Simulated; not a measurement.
# Y2Ba2Ti4O10, PBE +U: a self-consistent calculation at fixed positions

Program: an electronic-structure code (development build), plane waves with its own PAW datasets. The cell is a known structure type with other elements put in, at an estimated volume. It was generated, and needn't be a real material.

## Input

Lengths are in Å, energies in eV and positions fractional. Keys for the starting density, mixing and convergence are left out.

```yaml
crystal:
  lattice:
    - [8.0610273, 0.0, 0.0]
    - [0.0, 4.01550591, 0.0]
    - [0.0, 0.0, 7.75823336]
  atoms:
    - { symbol: "Y", position: [0.0, 0.0, 0.5] }
    - { symbol: "Y", position: [0.5, 0.0, 0.5] }
    - { symbol: Ba, position: [0.0, 0.0, 0.0] }
    - { symbol: Ba, position: [0.5, 0.0, 0.0] }
    - { symbol: Ti, position: [0.25, 0.5, 0.26414], spin: 1.0 }
    - { symbol: Ti, position: [0.75, 0.5, 0.26414], spin: -1.0 }
    - { symbol: Ti, position: [0.25, 0.5, 0.73586], spin: 1.0 }
    - { symbol: Ti, position: [0.75, 0.5, 0.73586], spin: -1.0 }
    - { symbol: O, position: [0.25, 0.5, 0.0] }
    - { symbol: O, position: [0.75, 0.5, 0.0] }
    - { symbol: O, position: [0.25, 0.0, 0.314] }
    - { symbol: O, position: [0.75, 0.0, 0.314] }
    - { symbol: O, position: [0.25, 0.0, 0.686] }
    - { symbol: O, position: [0.75, 0.0, 0.686] }
    - { symbol: O, position: [0.0, 0.5, 0.3125] }
    - { symbol: O, position: [0.5, 0.5, 0.3125] }
    - { symbol: O, position: [0.0, 0.5, 0.6875] }
    - { symbol: O, position: [0.5, 0.5, 0.6875] }
kpoints:
  mp_grid: { grid: [3, 5, 3], shift: [0.5, 0.5, 0.5] }
magnetization:
  spin_polarized: true
scf:
  occupations: { method: fermi_dirac, width: 0.0726 }
hamiltonian:
  pseudopotentials: { kind: paw }
  xc: pbe
  hubbard:
    projectors: all-electron-ortho-atomic
    sites: [{ species: Ti, l: d, u_eff: 5.8 }]
basis:
  ecutwfc: 420
```

## Result

- Free energy: -35280.7383 eV per cell, -1960.0410 eV per atom (its zero depends on the PAW datasets)
- Energy extrapolated to zero smearing: -35280.7340 eV per cell
- Valence electrons: 150
- k-points at the start of the run: 23 (the crystal's symmetry wasn't imposed)
- Spin: collinear
- Total spin moment of the cell: about 0.0 μB

Electrons near each atom are the smooth valence density's integral over a sphere (radii in Å: Y 1.40, Ba 1.40, Ti 1.40, O 0.95). The spheres may overlap, only waves up to 11 Å⁻¹ are summed, and the values aren't ionic charges. The spin moments are the program's own, from other spheres that don't overlap.

| Atom | Electrons | Spin moment, μB |
|---|---|---|
| Y 1 | 8.81 | 0.00 |
| Y 2 | 8.81 | 0.00 |
| Ba 3 | 7.39 | 0.00 |
| Ba 4 | 7.39 | 0.00 |
| Ti 5 | 11.33 | 0.94 |
| Ti 6 | 11.28 | -0.83 |
| Ti 7 | 11.28 | 0.83 |
| Ti 8 | 11.33 | -0.94 |
| O 9 | 5.71 | -0.01 |
| O 10 | 5.71 | 0.01 |
| O 11 | 5.74 | 0.00 |
| O 12 | 5.74 | -0.01 |
| O 13 | 5.74 | 0.01 |
| O 14 | 5.74 | 0.00 |
| O 15 | 5.73 | 0.00 |
| O 16 | 5.73 | 0.00 |
| O 17 | 5.73 | 0.00 |
| O 18 | 5.73 | 0.00 |

Long-wave Fourier components of the smooth valence density, as its integral over the cell times exp(-iG·r), in electrons:

| h k l | d, Å | Re | Im |
|---|---|---|---|
| 0 0 1 | 7.758 | -12.9 | 0.00 |
| 1 0 1 | 5.590 | -0.06 | 0.00 |
| 1 0 -1 | 5.590 | 0.06 | 0.00 |
| 2 0 0 | 4.030 | -21.2 | 0.00 |
| 0 1 0 | 4.016 | -21.2 | 0.00 |
| 0 0 2 | 3.879 | -28.5 | 0.00 |
| 2 0 1 | 3.577 | -10.4 | 0.00 |
| 2 0 -1 | 3.577 | -10.4 | 0.00 |
| 0 1 1 | 3.566 | -10.7 | 0.00 |
| 0 1 -1 | 3.566 | -10.7 | 0.00 |
| 1 0 2 | 3.495 | 0.05 | 0.00 |
| 1 0 -2 | 3.495 | -0.05 | 0.00 |
| 1 1 1 | 3.261 | 0.09 | 0.01 |
| 1 1 -1 | 3.261 | -0.09 | 0.01 |

This state isn't known to be the ground state.
